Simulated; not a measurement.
# Zn2AgAuNa6, PBE: a self-consistent calculation at fixed positions

Program: an electronic-structure code (development build), plane waves with its own PAW datasets. The cell is a stack of two films. It was generated, and needn't be a real material.

## Input

Lengths are in Å, energies in eV and positions fractional. Keys for the starting density, mixing and convergence are left out.

```yaml
crystal:
  lattice:
    - [4.059992, -0.004019, -0.002214]
    - [-2.033477, 3.523758, 0.000248]
    - [-0.011165, -0.005001, 20.513678]
  atoms:
    - { symbol: Zn, position: [0.974415, 0.732468, 0.083552] }
    - { symbol: Zn, position: [0.712809, 0.06991, 0.176906] }
    - { symbol: Ag, position: [0.762851, 0.098142, 0.02815] }
    - { symbol: Au, position: [0.460671, 0.445444, 0.132798] }
    - { symbol: Na, position: [0.855934, 0.01247, 0.285093] }
    - { symbol: Na, position: [0.822643, 0.000142, 0.541891] }
    - { symbol: Na, position: [0.883526, 0.997482, 0.78511] }
    - { symbol: Na, position: [0.225955, 0.636241, 0.416057] }
    - { symbol: Na, position: [0.239186, 0.692975, 0.660585] }
    - { symbol: Na, position: [0.18989, 0.6775, 0.906535] }
kpoints:
  mp_grid: { grid: [5, 5, 1], shift: [0.0, 0.0, 0.5] }
magnetization:
  spin_polarized: false
scf:
  occupations: { method: fermi_dirac }
  lower_state_search: "off"
hamiltonian:
  pseudopotentials: { kind: paw }
  xc: pbe
basis:
  ecutwfc: 420
```

## Result

- Free energy: -36293.4653 eV per cell, -3629.3465 eV per atom (its zero depends on the PAW datasets)
- Energy extrapolated to zero smearing: -36293.3724 eV per cell
- Valence electrons: 116
- k-points at the start of the run: 13
- Spin: not polarised

Electrons near each atom are the smooth valence density's integral over a sphere (radii in Å: Zn 1.40, Ag 1.40, Au 1.40, Na 1.40). The spheres may overlap, only waves up to 11 Å⁻¹ are summed, and the values aren't ionic charges.

| Atom | Electrons |
|---|---|
| Zn 1 | 12.03 |
| Zn 2 | 11.47 |
| Ag 3 | 18.06 |
| Au 4 | 18.23 |
| Na 5 | 8.32 |
| Na 6 | 8.24 |
| Na 7 | 8.23 |
| Na 8 | 8.22 |
| Na 9 | 8.24 |
| Na 10 | 8.22 |

Long-wave Fourier components of the smooth valence density, as its integral over the cell times exp(-iG·r), in electrons:

| h k l | d, Å | Re | Im |
|---|---|---|---|
| 0 0 1 | 20.514 | 33.1 | -23.6 |
| 0 0 2 | 10.257 | 9.82 | -32.9 |
| 0 0 3 | 6.838 | -8.74 | -21.3 |
| 0 0 4 | 5.128 | -11.7 | -6.85 |
| 0 0 5 | 4.103 | -3.89 | 0.50 |
| 0 1 0 | 3.522 | 17.0 | 10.4 |
| 1 -1 0 | 3.521 | -6.48 | 31.8 |
| 1 0 0 | 3.514 | 11.9 | 17.1 |
| 0 1 -1 | 3.471 | 12.1 | -8.08 |
| 0 1 1 | 3.471 | -9.04 | -6.72 |
| 1 -1 -1 | 3.470 | -2.49 | 4.08 |
| 1 -1 1 | 3.469 | 2.37 | -12.0 |
| 1 0 -1 | 3.465 | -16.3 | 5.08 |
| 1 0 1 | 3.463 | 11.5 | 24.3 |

This state isn't known to be the ground state.
